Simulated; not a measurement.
# SnScNi2, PBE with spin-orbit coupling: a self-consistent calculation at fixed positions

Program: an electronic-structure code (development build), plane waves with its own PAW datasets. The cell is a known structure type with other elements put in, at an estimated volume, with no exact symmetry. It was generated, and needn't be a real material.

## Input

Lengths are in Å, energies in eV and positions fractional. Keys for the starting density, mixing and convergence are left out.

```yaml
crystal:
  lattice:
    - [-0.00122, 3.06715, 3.096785]
    - [3.074662, -0.034331, 3.129896]
    - [3.030259, 3.055858, 0.010072]
  atoms:
    - { symbol: Sn, position: [0.953635, 0.049671, 0.004806] }
    - { symbol: Sc, position: [0.496427, 0.504075, 0.478724] }
    - { symbol: Ni, position: [0.30001, 0.232888, 0.238987], spin: 1.77, spin_axis: [0.0, 0.0, 1.0] }
    - { symbol: Ni, position: [0.699127, 0.72987, 0.81103], spin: 1.77, spin_axis: [0.78578, 0.0, -0.6185] }
kpoints:
  mp_grid: { grid: [5, 5, 5], shift: [0.5, 0.5, 0.0] }
magnetization:
  noncollinear: true
  spin_orbit: true
scf:
  occupations: { method: fermi_dirac, width: 0.0472 }
hamiltonian:
  pseudopotentials: { kind: paw_fr }
  xc: pbe
basis:
  ecutwfc: 420
```

## Result

The moments were held by a constraint that the input above leaves out: spin_locking {"lock_directions": true}.

- Free energy: -19843.7360 eV per cell, -4960.9340 eV per atom (its zero depends on the PAW datasets)
- Energy extrapolated to zero smearing: -19843.7286 eV per cell
- Valence electrons: 61
- k-points at the start of the run: 125
- Spin: spinor wavefunctions, with every site's spin moment under 0.01 μB

Electrons near each atom are the smooth valence density's integral over a sphere (radii in Å: Sn 1.40, Sc 1.40, Ni 1.38). The spheres may overlap, only waves up to 11 Å⁻¹ are summed, and the values aren't ionic charges.

| Atom | Electrons |
|---|---|
| Sn 1 | 12.66 |
| Sc 2 | 9.90 |
| Ni 3 | 17.91 |
| Ni 4 | 17.88 |

Long-wave Fourier components of the smooth valence density, as the integral over the cell of the density times exp(-iG·r), in electrons:

| h k l | d, Å | Re | Im |
|---|---|---|---|
| 0 1 0 | 3.599 | 1.35 | -2.74 |
| 1 0 0 | 3.548 | -7.53 | 2.49 |
| 1 1 1 | 3.546 | 5.07 | -1.54 |
| 0 0 1 | 3.530 | 8.65 | -2.30 |
| 1 1 0 | 3.108 | -11.1 | -3.35 |
| 1 0 1 | 3.078 | -12.7 | 7.46 |
| 0 1 1 | 3.053 | -12.7 | -1.01 |
| 0 1 -1 | 2.195 | 31.2 | 3.60 |
| 1 2 1 | 2.193 | 32.3 | 0.19 |
| 1 -1 0 | 2.184 | 30.6 | 1.04 |
| 2 1 1 | 2.179 | 30.6 | 1.35 |
| 1 0 -1 | 2.163 | 28.7 | 4.35 |
| 1 1 2 | 2.152 | 31.6 | -3.58 |
| 1 2 0 | 1.883 | 7.22 | 0.09 |
